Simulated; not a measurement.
# B2RbAs, r2SCAN: a self-consistent calculation at fixed positions

Program: an electronic-structure code (development build), plane waves with its own PAW datasets. The system is an isolated atom, molecule or cluster in a periodic box.

## Input

Lengths are in Å, energies in eV and positions fractional. Keys for the starting density, mixing and convergence are left out.

```yaml
crystal:
  lattice:
    - [11.033318, 0.0, 0.0]
    - [0.0, 15.326707, 0.0]
    - [0.0, 0.0, 14.642798]
  atoms:
    - { symbol: B, position: [0.531960106, 0.67826204, 0.336765101] }
    - { symbol: Rb, position: [0.446935685, 0.513933304, 0.453892505] }
    - { symbol: As, position: [0.553064315, 0.32173796, 0.414766221] }
    - { symbol: B, position: [0.518175059, 0.550406948, 0.663234899] }
kpoints:
  mp_grid: { grid: [1, 1, 1], shift: [0.0, 0.0, 0.0] }
magnetization:
  spin_polarized: false
scf:
  occupations: { method: fermi_dirac }
  lower_state_search: "off"
hamiltonian:
  pseudopotentials: { kind: paw }
  xc: r2scan
basis:
  ecutwfc: 500
```

## Result

- Free energy: -8439.5598 eV per cell, -2109.8899 eV per atom (its zero depends on the PAW datasets)
- Energy extrapolated to zero smearing: -8439.1832 eV per cell
- Valence electrons: 30
- k-points at the start of the run: 1
- Spin: not polarised

Electrons near each atom are the smooth valence density's integral over a sphere (radii in Å: B 1.15, Rb 1.40, As 1.40). The spheres may overlap, only waves up to 11 Å⁻¹ are summed, and the values aren't ionic charges.

| Atom | Electrons |
|---|---|
| B 1 | 1.90 |
| Rb 2 | 7.47 |
| As 3 | 13.59 |
| B 4 | 1.89 |

Long-wave Fourier components of the smooth valence density, as its integral over the cell times exp(-iG·r), in electrons:

| h k l | d, Å | Re | Im |
|---|---|---|---|
| 0 1 0 | 15.327 | -18.8 | -9.30 |
| 0 0 1 | 14.643 | -23.8 | -10.0 |
| 1 0 0 | 11.033 | -27.2 | 3.14 |
| 0 1 1 | 10.588 | 10.0 | 13.3 |
| 0 1 -1 | 10.588 | 20.3 | 4.67 |
| 1 1 0 | 8.954 | 20.9 | 8.32 |
| 1 -1 0 | 8.954 | 13.2 | -8.52 |
| 1 0 1 | 8.812 | 23.4 | 6.93 |
| 1 0 -1 | 8.812 | 19.7 | -11.1 |
| 0 2 0 | 7.663 | -0.90 | 6.26 |
| 1 1 1 | 7.639 | -12.8 | -14.2 |
| 1 1 -1 | 7.639 | -21.6 | -2.76 |
| 1 -1 1 | 7.639 | -15.2 | 5.81 |
| 1 -1 -1 | 7.639 | -5.23 | 9.82 |

This state isn't known to be the ground state.
